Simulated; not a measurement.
# O6V2Cu2, PBE +U: a self-consistent calculation at fixed positions

Program: an electronic-structure code (development build), plane waves with its own PAW datasets. The cell matches entry 1526340 of the Crystallography Open Database, at 1.009 times its volume per atom.

## Input

Lengths are in Å, energies in eV and positions fractional. Keys for the starting density, mixing and convergence are left out.

```yaml
crystal:
  lattice:
    - [7.36092615, 4.86733034, 0.0]
    - [2.59829136, -4.86733034, 0.0]
    - [-2.4135345, 1.15015662, 4.14239536]
  atoms:
    - { symbol: O, position: [0.2897, 0.0649, 0.9717] }
    - { symbol: O, position: [0.7897, 0.5649, 0.9717] }
    - { symbol: V, position: [0.07275, 0.13595, 0.852] }
    - { symbol: V, position: [0.57275, 0.63595, 0.852] }
    - { symbol: O, position: [0.3874, 0.6238, 0.5628] }
    - { symbol: O, position: [0.8874, 0.1238, 0.5628] }
    - { symbol: O, position: [0.02065, 0.25275, 0.2073] }
    - { symbol: O, position: [0.52065, 0.75275, 0.2073] }
    - { symbol: Cu, position: [0.3252, 0.8962, 0.3612] }
    - { symbol: Cu, position: [0.8252, 0.3962, 0.3612] }
kpoints:
  mp_grid: { grid: [3, 4, 4], shift: [0.5, 0.0, 0.5] }
magnetization:
  spin_polarized: true
scf:
  occupations: { method: fermi_dirac }
hamiltonian:
  pseudopotentials: { kind: paw }
  xc: pbe
  hubbard:
    projectors: atomic
    sites:
      - { species: Cu, l: d, u_eff: 5.37 }
      - { species: V, l: d, u_eff: 3.38 }
basis:
  ecutwfc: 420
```

## Result

- Free energy: -22462.2785 eV per cell, -2246.2278 eV per atom (its zero depends on the PAW datasets)
- Energy extrapolated to zero smearing: -22462.1972 eV per cell
- Valence electrons: 100
- k-points at the start of the run: 24
- Spin: collinear
- Total spin moment of the cell: about 0.0 μB

Electrons near each atom are the smooth valence density's integral over a sphere (radii in Å: O 0.95, V 1.40, Cu 1.40). The spheres may overlap, only waves up to 11 Å⁻¹ are summed, and the values aren't ionic charges. The spin moments are the program's own, from other spheres that don't overlap.

| Atom | Electrons | Spin moment, μB |
|---|---|---|
| O 1 | 5.40 | -0.49 |
| O 2 | 5.40 | -0.49 |
| V 3 | 12.74 | 1.05 |
| V 4 | 12.74 | 1.05 |
| O 5 | 5.50 | -0.44 |
| O 6 | 5.50 | -0.44 |
| O 7 | 5.52 | -0.41 |
| O 8 | 5.52 | -0.41 |
| Cu 9 | 17.99 | -0.16 |
| Cu 10 | 17.99 | -0.16 |

Long-wave Fourier components of the smooth valence density, as the integral over the cell of the density times exp(-iG·r), in electrons:

| h k l | d, Å | Re | Im |
|---|---|---|---|
| 1 -1 0 | 4.690 | -7.40 | 4.45 |
| 0 0 1 | 4.142 | -5.61 | -13.5 |
| 1 1 -1 | 4.103 | 0.55 | -5.03 |
| 2 0 0 | 4.102 | -4.54 | 23.6 |
| 1 1 0 | 3.758 | 12.8 | -67.6 |
| 2 0 -1 | 3.637 | -12.8 | -42.7 |
| 1 -1 1 | 3.623 | 20.7 | 31.1 |
| 1 -1 -1 | 2.760 | 33.6 | -32.6 |
| 0 2 -1 | 2.730 | -40.1 | -26.4 |
| 3 -1 0 | 2.682 | 35.2 | -3.20 |
| 2 0 1 | 2.501 | 29.7 | -13.5 |
| 3 1 -1 | 2.488 | -26.5 | -8.57 |
| 1 1 -2 | 2.465 | -36.6 | 7.06 |
| 0 2 0 | 2.404 | 2.78 | -1.11 |

This state isn't known to be the ground state.
